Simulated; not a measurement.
# Ru2Ce2Si2, r2SCAN +U with spin-orbit coupling: a self-consistent calculation at fixed positions

Program: an electronic-structure code (development build), plane waves with its own PAW datasets. The cell matches entry 1536468 of the Crystallography Open Database, at 1.045 times its volume per atom.

## Input

Lengths are in Å, energies in eV and positions fractional. Keys for the starting density, mixing and convergence are left out.

```yaml
crystal:
  lattice:
    - [4.259536, 0.0, 0.0]
    - [0.0, 4.259536, 0.0]
    - [0.0, 0.0, 6.996722]
  atoms:
    - { symbol: Ru, position: [0.75, 0.25, 0.0] }
    - { symbol: Ru, position: [0.25, 0.75, 0.0] }
    - { symbol: Ce, position: [0.25, 0.25, 0.676] }
    - { symbol: Ce, position: [0.75, 0.75, 0.324] }
    - { symbol: Si, position: [0.25, 0.25, 0.173] }
    - { symbol: Si, position: [0.75, 0.75, 0.827] }
kpoints:
  mp_grid: { grid: [4, 4, 3], shift: [0.5, 0.5, 0.0] }
magnetization:
  noncollinear: true
  spin_orbit: true
scf:
  occupations: { method: fermi_dirac }
hamiltonian:
  pseudopotentials: { kind: paw_fr }
  xc: r2scan
  hubbard:
    projectors: all-electron-ortho-atomic
    sites: [{ species: Ru, l: d, u_eff: 4.76 }]
basis:
  ecutwfc: 500
```

## Result

- Free energy: -26192.4739 eV per cell, -4365.4123 eV per atom (its zero depends on the PAW datasets)
- Energy extrapolated to zero smearing: -26192.2761 eV per cell
- Valence electrons: 64
- k-points at the start of the run: 6
- Spin: spinor wavefunctions, with every site's spin moment under 0.01 μB

Electrons near each atom are the smooth valence density's integral over a sphere (radii in Å: Ru 1.40, Ce 1.40, Si 1.40). The spheres may overlap, only waves up to 11 Å⁻¹ are summed, and the values aren't ionic charges.

| Atom | Electrons |
|---|---|
| Ru 1 | 15.48 |
| Ru 2 | 15.48 |
| Ce 3 | 9.26 |
| Ce 4 | 9.26 |
| Si 5 | 3.65 |
| Si 6 | 3.65 |

Eigenvalues of the Hubbard occupation matrices (spin and orbital together):

- Ru 1 4d: 0.58 0.58 0.75 0.75 0.81 0.81 0.83 0.83 0.84 0.84
- Ru 2 4d: 0.58 0.58 0.75 0.75 0.81 0.81 0.83 0.83 0.84 0.84

Long-wave Fourier components of the smooth valence density, as its integral over the cell times exp(-iG·r), in electrons:

| h k l | d, Å | Re | Im |
|---|---|---|---|
| 0 0 1 | 6.997 | 23.4 | 0.00 |
| 0 1 1 | 3.638 | 7.73 | 0.00 |
| 0 1 -1 | 3.638 | -7.73 | 0.00 |
| 1 0 1 | 3.638 | 7.73 | 0.00 |
| 1 0 -1 | 3.638 | -7.73 | 0.00 |
| 0 0 2 | 3.498 | 13.2 | 0.00 |
| 1 1 0 | 3.012 | 8.37 | 0.00 |
| 1 -1 0 | 3.012 | -8.37 | 0.00 |
| 1 1 1 | 2.767 | 20.8 | 0.00 |
| 1 1 -1 | 2.767 | 20.8 | 0.00 |
| 1 -1 1 | 2.767 | -20.8 | 0.00 |
| 1 -1 -1 | 2.767 | -20.8 | 0.00 |
| 0 1 2 | 2.703 | -7.04 | 0.00 |
| 0 1 -2 | 2.703 | 7.04 | 0.00 |

A later search on this cell and these settings reached a state 56 meV per atom lower, so the state above isn't the ground state. An open f shell has many self-consistent states, and a run often ends in a higher one.
